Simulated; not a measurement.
# Si2Pt2Th, r2SCAN with spin-orbit coupling: a self-consistent calculation at fixed positions

Program: an electronic-structure code (development build), plane waves with its own PAW datasets. The cell is strained, with displaced atoms. It was generated, and needn't be a real material.

## Input

Lengths are in Å, energies in eV and positions fractional. Keys for the starting density, mixing and convergence are left out.

```yaml
crystal:
  lattice:
    - [0.00164, 4.20254, -0.003136]
    - [4.198458, 0.00164, 0.000596]
    - [2.099364, 2.105695, -4.828983]
  atoms:
    - { symbol: Si, position: [0.301277, 0.330816, 0.285433] }
    - { symbol: Si, position: [0.605125, 0.650968, 0.763693] }
    - { symbol: Pt, position: [0.79047, 0.242795, 0.493118] }
    - { symbol: Pt, position: [0.252332, 0.739062, 0.498997] }
    - { symbol: Th, position: [0.991803, 0.992931, 0.004052] }
kpoints:
  mp_grid: { grid: [5, 5, 4], shift: [0.0, 0.0, 0.5] }
magnetization:
  noncollinear: true
  spin_orbit: true
scf:
  occupations: { method: fermi_dirac }
hamiltonian:
  pseudopotentials: { kind: paw_fr }
  xc: r2scan
basis:
  ecutwfc: 500
```

## Result

- Free energy: -39518.3674 eV per cell, -7903.6735 eV per atom (its zero depends on the PAW datasets)
- Energy extrapolated to zero smearing: -39518.3271 eV per cell
- Valence electrons: 56
- k-points at the start of the run: 50
- Spin: spinor wavefunctions, with every site's spin moment under 0.01 μB

Electrons near each atom are the smooth valence density's integral over a sphere (radii in Å: Si 1.40, Pt 1.40, Th 1.40). The spheres may overlap, only waves up to 11 Å⁻¹ are summed, and the values aren't ionic charges.

| Atom | Electrons |
|---|---|
| Si 1 | 4.82 |
| Si 2 | 3.88 |
| Pt 3 | 17.64 |
| Pt 4 | 17.46 |
| Th 5 | 8.54 |

Long-wave Fourier components of the smooth valence density, as its integral over the cell times exp(-iG·r), in electrons:

| h k l | d, Å | Re | Im |
|---|---|---|---|
| 0 0 1 | 4.828 | -22.1 | -0.90 |
| 1 0 1 | 3.856 | 0.22 | 0.03 |
| 1 0 0 | 3.851 | 6.85 | -0.77 |
| 0 1 0 | 3.851 | 3.47 | 0.14 |
| 0 1 1 | 3.850 | 2.57 | 0.39 |
| 1 1 1 | 2.971 | -15.9 | 1.87 |
| 1 -1 0 | 2.969 | -15.4 | 4.73 |
| 1 0 2 | 2.557 | 4.87 | -0.12 |
| 0 1 -1 | 2.555 | 4.14 | 0.46 |
| 0 1 2 | 2.554 | 3.76 | -0.17 |
| 1 0 -1 | 2.553 | 0.91 | 1.06 |
| 1 1 2 | 2.531 | 20.8 | -0.43 |
| 1 -1 1 | 2.530 | 20.1 | -3.13 |
| 1 1 0 | 2.530 | 20.0 | -1.40 |

This state isn't known to be the ground state.
